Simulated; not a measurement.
# Zn8Se7, r2SCAN: a self-consistent calculation at fixed positions

Program: an electronic-structure code (development build), plane waves with its own PAW datasets. The cell is a crystal's, with a point defect. It was generated, and needn't be a real material.

## Input

Lengths are in Å, energies in eV and positions fractional. Keys for the starting density, mixing and convergence are left out.

```yaml
crystal:
  lattice:
    - [0.0, 5.71642923, 5.71642923]
    - [5.71642923, 0.0, 5.71642923]
    - [5.71642923, 5.71642923, 0.0]
  atoms:
    - { symbol: Zn, position: [0.0, 0.0, 0.0] }
    - { symbol: Zn, position: [0.0, 0.0, 0.5] }
    - { symbol: Zn, position: [0.0, 0.5, 0.0] }
    - { symbol: Zn, position: [0.0, 0.5, 0.5], spin: 0.25 }
    - { symbol: Zn, position: [0.5, 0.0, 0.0] }
    - { symbol: Zn, position: [0.5, 0.0, 0.5], spin: 0.25 }
    - { symbol: Zn, position: [0.5, 0.5, 0.0], spin: 0.25 }
    - { symbol: Zn, position: [0.5, 0.5, 0.5], spin: 0.25 }
    - { symbol: Se, position: [0.125, 0.125, 0.125] }
    - { symbol: Se, position: [0.125, 0.125, 0.625] }
    - { symbol: Se, position: [0.125, 0.625, 0.125] }
    - { symbol: Se, position: [0.125, 0.625, 0.625] }
    - { symbol: Se, position: [0.625, 0.125, 0.125] }
    - { symbol: Se, position: [0.625, 0.125, 0.625] }
    - { symbol: Se, position: [0.625, 0.625, 0.125] }
kpoints:
  mp_grid: { grid: [3, 3, 3], shift: [0.0, 0.0, 0.0] }
magnetization:
  spin_polarized: true
scf:
  occupations: { method: fermi_dirac }
hamiltonian:
  pseudopotentials: { kind: paw }
  xc: r2scan
basis:
  ecutwfc: 500
total_charge: 1
```

## Result

- Free energy: -64967.8372 eV per cell, -4331.1891 eV per atom (its zero depends on the PAW datasets)
- Energy extrapolated to zero smearing: -64967.8205 eV per cell
- Valence electrons: 207
- k-points at the start of the run: 4
- Spin: collinear, with every site's spin moment under 0.01 μB

Electrons near each atom are the smooth valence density's integral over a sphere (radii in Å: Zn 1.40, Se 1.40). The spheres may overlap, only waves up to 11 Å⁻¹ are summed, and the values aren't ionic charges.

| Atom | Electrons |
|---|---|
| Zn 1 | 11.24 |
| Zn 2 | 11.24 |
| Zn 3 | 11.24 |
| Zn 4 | 11.07 |
| Zn 5 | 11.24 |
| Zn 6 | 11.07 |
| Zn 7 | 11.07 |
| Zn 8 | 11.07 |
| Se 9 | 15.14 |
| Se 10 | 15.10 |
| Se 11 | 15.10 |
| Se 12 | 15.10 |
| Se 13 | 15.10 |
| Se 14 | 15.10 |
| Se 15 | 15.10 |

Long-wave Fourier components of the smooth valence density, as its integral over the cell times exp(-iG·r), in electrons:

| h k l | d, Å | Re | Im |
|---|---|---|---|
| 0 0 1 | 6.601 | 10.5 | -10.4 |
| 0 1 0 | 6.601 | 10.5 | -10.4 |
| 1 0 0 | 6.601 | 10.5 | -10.4 |
| 1 1 1 | 6.601 | -10.5 | -10.4 |
| 0 1 1 | 5.716 | 0.00 | 14.3 |
| 1 0 1 | 5.716 | 0.00 | 14.3 |
| 1 1 0 | 5.716 | 0.00 | 14.3 |
| 0 1 -1 | 4.042 | -12.8 | 0.00 |
| 1 0 -1 | 4.042 | -12.8 | 0.00 |
| 1 1 2 | 4.042 | 12.8 | 0.00 |
| 1 2 1 | 4.042 | 12.8 | 0.00 |
| 1 -1 0 | 4.042 | -12.8 | 0.00 |
| 2 1 1 | 4.042 | 12.8 | 0.00 |
| 0 1 2 | 3.447 | -8.36 | -8.39 |

This state isn't known to be the ground state.
